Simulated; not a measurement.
# Si2Ru2La2, HSE06: a self-consistent calculation at fixed positions

Program: an electronic-structure code (development build), plane waves with its own PAW datasets. The cell is a crystal's, with a point defect. It was generated, and needn't be a real material.

## Input

Lengths are in Å, energies in eV and positions fractional. Keys for the starting density, mixing and convergence are left out.

```yaml
crystal:
  lattice:
    - [4.371945, 0.000636, -0.003628]
    - [0.000636, 4.375857, 0.004902]
    - [-0.005798, 0.007835, 6.967317]
  atoms:
    - { symbol: Si, position: [0.276818, 0.28673, 0.176984] }
    - { symbol: Ru, position: [0.74373, 0.740957, 0.805165] }
    - { symbol: Si, position: [0.776351, 0.221533, 0.999658] }
    - { symbol: Ru, position: [0.231409, 0.710177, 0.015335] }
    - { symbol: La, position: [0.24242, 0.258983, 0.680072] }
    - { symbol: La, position: [0.807137, 0.740929, 0.330312] }
kpoints:
  mp_grid: { grid: [3, 3, 2], shift: [0, 0, 0] }
magnetization:
  spin_polarized: false
scf:
  occupations: { method: fermi_dirac }
hamiltonian:
  pseudopotentials: { kind: paw }
  xc: hse06
basis:
  ecutwfc: 420
```

## Result

The hybrid ran on the mesh above. Its free energy and density were then corrected to a 4×4×3 mesh, by adding the change that a PBE run showed between the two meshes.

- Free energy: -25543.7909 eV per cell, -4257.2985 eV per atom (its zero depends on the PAW datasets)
- Valence electrons: 62
- k-points at the start of the run: 10
- Spin: not polarised

Electrons near each atom are the smooth valence density's integral over a sphere (radii in Å: Si 1.40, Ru 1.40, La 1.40). The spheres may overlap, only waves up to 11 Å⁻¹ are summed, and the values aren't ionic charges.

| Atom | Electrons |
|---|---|
| Si 1 | 3.71 |
| Ru 2 | 15.18 |
| Si 3 | 3.41 |
| Ru 4 | 15.40 |
| La 5 | 8.19 |
| La 6 | 8.22 |

Long-wave Fourier components of the smooth valence density, as its integral over the cell times exp(-iG·r), in electrons:

| h k l | d, Å | Re | Im |
|---|---|---|---|
| 0 0 1 | 6.967 | 16.0 | 9.68 |
| 0 1 0 | 4.376 | -4.70 | 20.4 |
| 1 0 0 | 4.372 | 3.56 | -0.28 |
| 0 1 1 | 3.709 | -4.23 | 12.2 |
| 1 0 -1 | 3.706 | 4.45 | -4.95 |
| 0 1 -1 | 3.702 | -1.13 | 12.1 |
| 1 0 1 | 3.700 | -3.80 | -8.38 |
| 0 0 2 | 3.484 | -3.25 | 3.88 |
| 1 1 0 | 3.093 | -8.68 | 4.50 |
| 1 -1 0 | 3.092 | 8.11 | 0.43 |
| 1 -1 -1 | 2.829 | -8.22 | -6.96 |
| 1 1 1 | 2.828 | 11.5 | -6.19 |
| 1 1 -1 | 2.827 | 6.75 | 11.6 |
| 1 -1 1 | 2.824 | -10.7 | 11.1 |

This state isn't known to be the ground state.
